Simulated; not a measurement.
# Se4Cm2, r2SCAN: a self-consistent calculation at fixed positions

Program: an electronic-structure code (development build), plane waves with its own PAW datasets. The cell is strained, with displaced atoms. It was generated, and needn't be a real material.

## Input

Lengths are in Å, energies in eV and positions fractional. Keys for the starting density, mixing and convergence are left out.

```yaml
crystal:
  lattice:
    - [4.125897, 0.014147, 0.011811]
    - [0.014147, 4.106542, -0.010456]
    - [0.024133, -0.021364, 8.411562]
  atoms:
    - { symbol: Se, position: [0.000161, 0.976707, 0.99312] }
    - { symbol: Se, position: [0.501917, 0.500209, 0.996238] }
    - { symbol: Se, position: [0.516161, 0.984934, 0.628651] }
    - { symbol: Se, position: [0.036293, 0.463886, 0.377991] }
    - { symbol: Cm, position: [0.49208, 0.957672, 0.274722] }
    - { symbol: Cm, position: [0.992629, 0.544691, 0.748904] }
kpoints:
  mp_grid: { grid: [4, 5, 2], shift: [0.0, 0.0, 0.0] }
magnetization:
  spin_polarized: false
scf:
  occupations: { method: methfessel_paxton, width: 0.0256 }
hamiltonian:
  pseudopotentials: { kind: paw }
  xc: r2scan
basis:
  ecutwfc: 500
```

## Result

- Free energy: -54309.4817 eV per cell, -9051.5803 eV per atom (its zero depends on the PAW datasets)
- Energy extrapolated to zero smearing: -54309.4816 eV per cell
- Valence electrons: 100
- k-points at the start of the run: 22
- Spin: not polarised

Electrons near each atom are the smooth valence density's integral over a sphere (radii in Å: Se 1.40, Cm 1.40). The spheres may overlap, only waves up to 11 Å⁻¹ are summed, and the values aren't ionic charges.

| Atom | Electrons |
|---|---|
| Se 1 | 15.02 |
| Se 2 | 15.01 |
| Se 3 | 15.10 |
| Se 4 | 15.09 |
| Cm 5 | 15.40 |
| Cm 6 | 15.45 |

Long-wave Fourier components of the smooth valence density, as its integral over the cell times exp(-iG·r), in electrons:

| h k l | d, Å | Re | Im |
|---|---|---|---|
| 0 0 1 | 8.411 | 6.15 | 1.66 |
| 0 0 2 | 4.206 | 1.01 | 5.44 |
| 1 0 0 | 4.126 | -0.27 | -1.53 |
| 0 1 0 | 4.106 | 0.15 | 6.95 |
| 1 0 1 | 3.713 | -2.44 | 7.33 |
| 0 1 -1 | 3.698 | 1.43 | 7.11 |
| 1 0 -1 | 3.696 | 5.50 | -4.55 |
| 0 1 1 | 3.683 | -4.69 | -2.06 |
| 1 0 2 | 2.954 | 4.14 | 18.8 |
| 0 1 -2 | 2.946 | -3.26 | 14.4 |
| 1 0 -2 | 2.937 | -3.27 | -18.7 |
| 0 1 2 | 2.931 | 1.94 | -21.5 |
| 1 1 0 | 2.921 | -18.2 | 0.76 |
| 1 -1 0 | 2.901 | -16.7 | 4.13 |

This state isn't known to be the ground state.
